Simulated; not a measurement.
# NaScTe2P, HSE06: a self-consistent calculation at fixed positions

Program: an electronic-structure code (development build), plane waves with its own PAW datasets. The cell is a crystal's, with a point defect. It was generated, and needn't be a real material.

## Input

Lengths are in Å, energies in eV and positions fractional. Keys for the starting density, mixing and convergence are left out.

```yaml
crystal:
  lattice:
    - [4.392883, -0.015591, 0.012494]
    - [-2.209944, 3.910046, -0.01515]
    - [-2.178712, 1.290255, 7.716674]
  atoms:
    - { symbol: Na, position: [0.045713, 0.030595, 0.980882] }
    - { symbol: Sc, position: [0.464921, 0.484272, 0.495637] }
    - { symbol: Te, position: [0.174876, 0.663483, 0.700439] }
    - { symbol: Te, position: [0.832179, 0.290085, 0.320741] }
    - { symbol: P, position: [0.075627, 0.85917, 0.344773] }
kpoints:
  mp_grid: { grid: [3, 3, 2], shift: [0, 0, 0] }
magnetization:
  spin_polarized: false
scf:
  occupations: { method: fermi_dirac }
hamiltonian:
  pseudopotentials: { kind: paw }
  xc: hse06
basis:
  ecutwfc: 420
```

## Result

The hybrid ran on the mesh above. Its free energy and density were then corrected to a 5×5×3 mesh, by adding the change that a PBE run showed between the two meshes.

- Free energy: -18348.3575 eV per cell, -3669.6715 eV per atom (its zero depends on the PAW datasets)
- Valence electrons: 57
- k-points at the start of the run: 10
- Spin: not polarised

Electrons near each atom are the smooth valence density's integral over a sphere (radii in Å: Na 1.40, Sc 1.40, Te 1.40, P 1.39). The spheres may overlap, only waves up to 11 Å⁻¹ are summed, and the values aren't ionic charges.

| Atom | Electrons |
|---|---|
| Na 1 | 8.22 |
| Sc 2 | 9.64 |
| Te 3 | 14.24 |
| Te 4 | 14.46 |
| P 5 | 4.89 |

Long-wave Fourier components of the smooth valence density, as its integral over the cell times exp(-iG·r), in electrons:

| h k l | d, Å | Re | Im |
|---|---|---|---|
| 0 0 1 | 7.726 | -14.7 | -2.03 |
| 0 0 2 | 3.863 | -2.91 | 6.78 |
| 0 1 0 | 3.851 | -7.38 | -1.23 |
| 1 -1 -1 | 3.784 | 7.73 | -0.86 |
| 1 0 0 | 3.768 | 12.7 | -5.19 |
| 0 1 1 | 3.693 | -0.54 | -3.38 |
| 1 -1 0 | 3.653 | -6.63 | 1.43 |
| 1 0 -1 | 3.622 | -8.32 | 0.12 |
| 0 1 -1 | 3.244 | 30.7 | 2.81 |
| 1 0 1 | 3.191 | 24.0 | -1.68 |
| 1 -1 -2 | 3.190 | 26.7 | -1.96 |
| 0 1 2 | 2.978 | 15.8 | 0.00 |
| 1 -1 1 | 2.967 | 7.04 | -2.22 |
| 1 0 -2 | 2.942 | 2.99 | -4.88 |

This state isn't known to be the ground state.
